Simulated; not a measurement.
# Ca15S16, PBE: a self-consistent calculation at fixed positions

Program: an electronic-structure code (development build), plane waves with its own PAW datasets. The cell is a crystal's, with a point defect. It was generated, and needn't be a real material.

## Input

Lengths are in Å, energies in eV and positions fractional. Keys for the starting density, mixing and convergence are left out.

```yaml
crystal:
  lattice:
    - [-5.72473125, 5.72473125, 5.72473125]
    - [5.72473125, -5.72473125, 5.72473125]
    - [5.72473125, 5.72473125, -5.72473125]
  atoms:
    - { symbol: Ca, position: [0.0, 0.25, 0.75] }
    - { symbol: Ca, position: [0.0, 0.5, 0.5] }
    - { symbol: Ca, position: [0.0, 0.75, 0.25] }
    - { symbol: Ca, position: [0.25, 0.0, 0.75] }
    - { symbol: Ca, position: [0.25, 0.25, 0.5] }
    - { symbol: Ca, position: [0.25, 0.5, 0.25] }
    - { symbol: Ca, position: [0.25, 0.75, 0.0] }
    - { symbol: Ca, position: [0.5, 0.0, 0.5] }
    - { symbol: Ca, position: [0.5, 0.25, 0.25] }
    - { symbol: Ca, position: [0.5, 0.5, 0.0] }
    - { symbol: Ca, position: [0.5, 0.75, 0.75] }
    - { symbol: Ca, position: [0.75, 0.0, 0.25] }
    - { symbol: Ca, position: [0.75, 0.25, 0.0] }
    - { symbol: Ca, position: [0.75, 0.5, 0.75] }
    - { symbol: Ca, position: [0.75, 0.75, 0.5] }
    - { symbol: S, position: [0.5, 0.5, 0.5] }
    - { symbol: S, position: [0.5, 0.75, 0.25] }
    - { symbol: S, position: [0.5, 0.0, 0.0] }
    - { symbol: S, position: [0.5, 0.25, 0.75] }
    - { symbol: S, position: [0.75, 0.5, 0.25] }
    - { symbol: S, position: [0.746810774, 0.746810774, 0.0], spin: 0.1667 }
    - { symbol: S, position: [0.746810774, 0.0, 0.746810774], spin: 0.1667 }
    - { symbol: S, position: [0.75, 0.25, 0.5] }
    - { symbol: S, position: [0.0, 0.5, 0.0] }
    - { symbol: S, position: [0.0, 0.746810774, 0.746810774], spin: 0.1667 }
    - { symbol: S, position: [0.0, 0.0, 0.5] }
    - { symbol: S, position: [0.0, 0.253189226, 0.253189226], spin: 0.1667 }
    - { symbol: S, position: [0.25, 0.5, 0.75] }
    - { symbol: S, position: [0.25, 0.75, 0.5] }
    - { symbol: S, position: [0.253189226, 0.0, 0.253189226], spin: 0.1667 }
    - { symbol: S, position: [0.253189226, 0.253189226, 0.0], spin: 0.1667 }
kpoints:
  mp_grid: { grid: [3, 3, 3], shift: [0.0, 0.0, 0.0] }
magnetization:
  spin_polarized: true
scf:
  occupations: { method: gaussian, width: 0.0321 }
hamiltonian:
  pseudopotentials: { kind: paw }
  xc: pbe
basis:
  ecutwfc: 420
total_charge: -1
```

## Result

- Free energy: -41742.6927 eV per cell, -1346.5385 eV per atom (its zero depends on the PAW datasets)
- Energy extrapolated to zero smearing: -41742.6892 eV per cell
- Valence electrons: 247
- k-points at the start of the run: 4
- Spin: collinear

Electrons near each atom are the smooth valence density's integral over a sphere (radii in Å: Ca 1.40, S 1.32). The spheres may overlap, only waves up to 11 Å⁻¹ are summed, and the values aren't ionic charges. The spin moments are the program's own, from other spheres that don't overlap.

| Atom | Electrons | Spin moment, μB |
|---|---|---|
| Ca 1 | 8.45 | 0.00 |
| Ca 2 | 8.48 | 0.00 |
| Ca 3 | 8.45 | 0.00 |
| Ca 4 | 8.45 | 0.00 |
| Ca 5 | 8.45 | 0.00 |
| Ca 6 | 8.45 | 0.00 |
| Ca 7 | 8.45 | 0.00 |
| Ca 8 | 8.48 | 0.00 |
| Ca 9 | 8.45 | 0.00 |
| Ca 10 | 8.48 | 0.00 |
| Ca 11 | 8.45 | 0.00 |
| Ca 12 | 8.45 | 0.00 |
| Ca 13 | 8.45 | 0.00 |
| Ca 14 | 8.45 | 0.00 |
| Ca 15 | 8.45 | 0.00 |
| S 16 | 5.40 | 0.00 |
| S 17 | 5.39 | 0.02 |
| S 18 | 5.40 | 0.00 |
| S 19 | 5.39 | 0.02 |
| S 20 | 5.39 | 0.02 |
| S 21 | 5.33 | 0.08 |
| S 22 | 5.33 | 0.08 |
| S 23 | 5.39 | 0.02 |
| S 24 | 5.40 | 0.00 |
| S 25 | 5.33 | 0.08 |
| S 26 | 5.40 | 0.00 |
| S 27 | 5.33 | 0.08 |
| S 28 | 5.39 | 0.02 |
| S 29 | 5.39 | 0.02 |
| S 30 | 5.33 | 0.08 |
| S 31 | 5.33 | 0.08 |

Long-wave Fourier components of the smooth valence density, as its integral over the cell times exp(-iG·r), in electrons:

| h k l | d, Å | Re | Im |
|---|---|---|---|
| 0 0 1 | 8.096 | -9.26 | 0.00 |
| 0 1 0 | 8.096 | -9.26 | 0.00 |
| 0 1 -1 | 8.096 | -9.26 | 0.00 |
| 1 0 0 | 8.096 | -9.26 | 0.00 |
| 1 0 -1 | 8.096 | -9.26 | 0.00 |
| 1 -1 0 | 8.096 | -9.26 | 0.00 |
| 1 1 -1 | 5.725 | -7.89 | 0.00 |
| 1 -1 1 | 5.725 | -7.89 | 0.00 |
| 1 -1 -1 | 5.725 | -7.89 | 0.00 |
| 0 1 1 | 4.674 | -7.80 | 0.00 |
| 0 1 -2 | 4.674 | -7.80 | 0.00 |
| 0 2 -1 | 4.674 | -7.80 | 0.00 |
| 1 0 1 | 4.674 | -7.80 | 0.00 |
| 1 1 0 | 4.674 | -7.80 | 0.00 |

This state isn't known to be the ground state.
